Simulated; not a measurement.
# Ba3Yb4O9, PBE: a self-consistent calculation at fixed positions

Program: an electronic-structure code (development build), plane waves with its own PAW datasets. The cell is strained, with displaced atoms. It was generated, and needn't be a real material.

## Input

Lengths are in Å, energies in eV and positions fractional. Keys for the starting density, mixing and convergence are left out.

```yaml
crystal:
  lattice:
    - [6.086456, 0.0446, 0.0627]
    - [-3.004603, 5.099666, -0.088725]
    - [0.060241, -3.5055, 8.549624]
  atoms:
    - { symbol: Ba, position: [0.000456, 0.998137, 0.999775] }
    - { symbol: Ba, position: [0.173138, 0.337365, 0.511173] }
    - { symbol: Ba, position: [0.589267, 0.167327, 0.75484] }
    - { symbol: Yb, position: [0.446482, 0.892527, 0.322669] }
    - { symbol: Yb, position: [0.87531, 0.744955, 0.621851] }
    - { symbol: Yb, position: [0.746937, 0.492844, 0.231116] }
    - { symbol: Yb, position: [0.317752, 0.634225, 0.950818] }
    - { symbol: O, position: [0.177418, 0.209974, 0.78085] }
    - { symbol: O, position: [0.571909, 0.745169, 0.784486] }
    - { symbol: O, position: [0.037784, 0.602333, 0.780084] }
    - { symbol: O, position: [0.121718, 0.737621, 0.451962] }
    - { symbol: O, position: [0.713974, 0.828981, 0.45134] }
    - { symbol: O, position: [0.614955, 0.329656, 0.449331] }
    - { symbol: O, position: [0.072825, 0.491019, 0.1275] }
    - { symbol: O, position: [0.632877, 0.708806, 0.125799] }
    - { symbol: O, position: [0.415871, 0.047048, 0.127202] }
kpoints:
  mp_grid: { grid: [4, 4, 2], shift: [0.0, 0.0, 0.5] }
magnetization:
  spin_polarized: false
scf:
  occupations: { method: fermi_dirac }
  lower_state_search: "off"
hamiltonian:
  pseudopotentials: { kind: paw }
  xc: pbe
basis:
  ecutwfc: 420
```

## Result

- Free energy: -78156.9941 eV per cell, -4884.8121 eV per atom (its zero depends on the PAW datasets)
- Energy extrapolated to zero smearing: -78156.5096 eV per cell
- Valence electrons: 180
- k-points at the start of the run: 16
- Spin: not polarised

Electrons near each atom are the smooth valence density's integral over a sphere (radii in Å: Ba 1.40, Yb 1.40, O 0.95). The spheres may overlap, only waves up to 11 Å⁻¹ are summed, and the values aren't ionic charges.

| Atom | Electrons |
|---|---|
| Ba 1 | 7.51 |
| Ba 2 | 7.39 |
| Ba 3 | 7.42 |
| Yb 4 | 22.23 |
| Yb 5 | 22.32 |
| Yb 6 | 22.15 |
| Yb 7 | 22.33 |
| O 8 | 5.66 |
| O 9 | 5.66 |
| O 10 | 5.65 |
| O 11 | 5.66 |
| O 12 | 5.66 |
| O 13 | 5.71 |
| O 14 | 5.66 |
| O 15 | 5.67 |
| O 16 | 5.68 |

Long-wave Fourier components of the smooth valence density, as its integral over the cell times exp(-iG·r), in electrons:

| h k l | d, Å | Re | Im |
|---|---|---|---|
| 0 0 1 | 8.508 | -2.71 | -11.6 |
| 1 0 0 | 5.165 | -11.7 | 7.38 |
| 1 -1 0 | 5.064 | -11.9 | -7.78 |
| 0 1 -1 | 5.042 | -11.6 | -5.11 |
| 1 -1 1 | 4.862 | -18.5 | 49.4 |
| 1 0 -1 | 4.857 | -18.8 | -48.8 |
| 0 1 0 | 4.716 | -17.5 | 48.5 |
| 0 0 2 | 4.254 | -10.5 | 1.62 |
| 1 0 1 | 4.075 | 3.92 | 2.20 |
| 0 1 -2 | 4.038 | 2.05 | -2.73 |
| 1 -1 -1 | 3.974 | 4.05 | -0.98 |
| 1 -1 2 | 3.696 | -15.0 | -0.82 |
| 1 0 -2 | 3.654 | -15.3 | 1.73 |
| 0 1 1 | 3.576 | -15.8 | -1.58 |

This state isn't known to be the ground state.
